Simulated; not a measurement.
# Nb2S4, r2SCAN: a self-consistent calculation at fixed positions

Program: an electronic-structure code (development build), plane waves with its own PAW datasets. The cell is strained, with displaced atoms. It was generated, and needn't be a real material.

## Input

Lengths are in Å, energies in eV and positions fractional. Keys for the starting density, mixing and convergence are left out.

```yaml
crystal:
  lattice:
    - [3.388932, -0.035214, -0.040776]
    - [-1.724963, 2.911645, 0.048097]
    - [-0.218365, 0.171341, 17.854989]
  atoms:
    - { symbol: Nb, position: [0.652941, 0.283236, 0.256352] }
    - { symbol: Nb, position: [0.356492, 0.681932, 0.75375] }
    - { symbol: S, position: [0.939001, 0.97317, 0.169382] }
    - { symbol: S, position: [0.049512, 0.987259, 0.328711] }
    - { symbol: S, position: [0.044075, 0.093323, 0.667225] }
    - { symbol: S, position: [0.997221, 0.997394, 0.830084] }
kpoints:
  mp_grid: { grid: [6, 6, 1], shift: [0.0, 0.5, 0.0] }
magnetization:
  spin_polarized: false
scf:
  occupations: { method: fermi_dirac }
  lower_state_search: "off"
hamiltonian:
  pseudopotentials: { kind: paw }
  xc: r2scan
basis:
  ecutwfc: 500
```

## Result

- Free energy: -12756.5079 eV per cell, -2126.0846 eV per atom (its zero depends on the PAW datasets)
- Energy extrapolated to zero smearing: -12756.4338 eV per cell
- Valence electrons: 50
- k-points at the start of the run: 18
- Spin: not polarised

Electrons near each atom are the smooth valence density's integral over a sphere (radii in Å: Nb 1.40, S 1.32). The spheres may overlap, only waves up to 11 Å⁻¹ are summed, and the values aren't ionic charges.

| Atom | Electrons |
|---|---|
| Nb 1 | 11.73 |
| Nb 2 | 11.65 |
| S 3 | 5.45 |
| S 4 | 5.74 |
| S 5 | 5.47 |
| S 6 | 5.64 |

Long-wave Fourier components of the smooth valence density, as the integral over the cell of the density times exp(-iG·r), in electrons:

| h k l | d, Å | Re | Im |
|---|---|---|---|
| 0 0 1 | 17.849 | -0.23 | -0.05 |
| 0 0 2 | 8.924 | -35.2 | 1.28 |
| 0 0 3 | 5.950 | 0.52 | 0.28 |
| 0 0 4 | 4.462 | 11.3 | -2.58 |
| 0 0 5 | 3.570 | -0.58 | -0.12 |
| 0 0 6 | 2.975 | -2.96 | 2.99 |
| 1 -1 0 | 2.950 | 2.40 | 1.41 |
| 1 -1 -1 | 2.925 | 11.9 | -0.91 |
| 1 0 0 | 2.898 | 1.82 | -0.24 |
| 1 -1 1 | 2.896 | -11.4 | 2.23 |
| 0 1 0 | 2.893 | 5.48 | -1.19 |
| 1 0 -1 | 2.865 | -10.9 | 0.97 |
| 0 1 1 | 2.864 | -10.3 | -0.49 |
| 1 0 1 | 2.855 | 11.0 | 0.70 |

This state isn't known to be the ground state.
